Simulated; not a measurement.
# In2Li2O4, a composed functional: a self-consistent calculation at fixed positions

Program: an electronic-structure code (development build), plane waves with its own PAW datasets. The cell is strained, with displaced atoms. It was generated, and needn't be a real material.

## Input

Lengths are in Å, energies in eV and positions fractional. Keys for the starting density, mixing and convergence are left out.

```yaml
crystal:
  lattice:
    - [-0.04574, 4.247398, -0.025256]
    - [4.208328, -0.04574, 0.11826]
    - [1.955038, 2.127792, -4.648035]
  atoms:
    - { symbol: In, position: [0.037996, 0.036228, 0.000533] }
    - { symbol: In, position: [0.724223, 0.235672, 0.556957] }
    - { symbol: Li, position: [0.496169, 0.535713, 0.007887] }
    - { symbol: Li, position: [0.23182, 0.707691, 0.470652] }
    - { symbol: O, position: [0.259666, 0.277017, 0.468514] }
    - { symbol: O, position: [0.015277, 0.535634, 0.00191] }
    - { symbol: O, position: [0.476305, 0.974362, 0.00889] }
    - { symbol: O, position: [0.782035, 0.759334, 0.473929] }
kpoints:
  mp_grid: { grid: [5, 5, 4], shift: [0.5, 0.0, 0.0] }
magnetization:
  spin_polarized: false
scf:
  occupations: { method: gaussian, width: 0.0511 }
  lower_state_search: "off"
hamiltonian:
  pseudopotentials: { kind: paw }
  xc: { exchange: pbe, correlation: lyp }
basis:
  ecutwfc: 420
```

## Result

- Free energy: -13872.8260 eV per cell, -1734.1033 eV per atom (its zero depends on the PAW datasets)
- Energy extrapolated to zero smearing: -13872.8260 eV per cell
- Valence electrons: 56
- k-points at the start of the run: 51
- Spin: not polarised

Electrons near each atom are the smooth valence density's integral over a sphere (radii in Å: In 1.40, Li 1.40, O 0.95). The spheres may overlap, only waves up to 11 Å⁻¹ are summed, and the values aren't ionic charges.

| Atom | Electrons |
|---|---|
| In 1 | 11.90 |
| In 2 | 11.72 |
| Li 3 | 3.54 |
| Li 4 | 3.73 |
| O 5 | 5.69 |
| O 6 | 5.69 |
| O 7 | 5.80 |
| O 8 | 5.72 |

Long-wave Fourier components of the smooth valence density, as the integral over the cell of the density times exp(-iG·r), in electrons:

| h k l | d, Å | Re | Im |
|---|---|---|---|
| 0 0 1 | 4.689 | 0.81 | 0.56 |
| 0 1 0 | 3.916 | 6.40 | -6.41 |
| 1 0 1 | 3.884 | 3.32 | -9.92 |
| 1 0 0 | 3.853 | 6.13 | 3.15 |
| 0 1 1 | 3.759 | 10.3 | 6.93 |
| 1 -1 0 | 3.019 | -0.07 | -0.53 |
| 1 1 1 | 2.956 | -0.17 | -4.33 |
| 1 -1 1 | 2.595 | 0.19 | -3.05 |
| 0 1 -1 | 2.577 | 2.52 | 4.49 |
| 1 1 0 | 2.536 | -0.14 | 1.00 |
| 1 0 2 | 2.530 | 9.49 | 2.07 |
| 1 0 -1 | 2.505 | 7.38 | -6.43 |
| 1 -1 -1 | 2.486 | -0.18 | 3.37 |
| 1 1 2 | 2.466 | -1.16 | -5.37 |

This state isn't known to be the ground state.
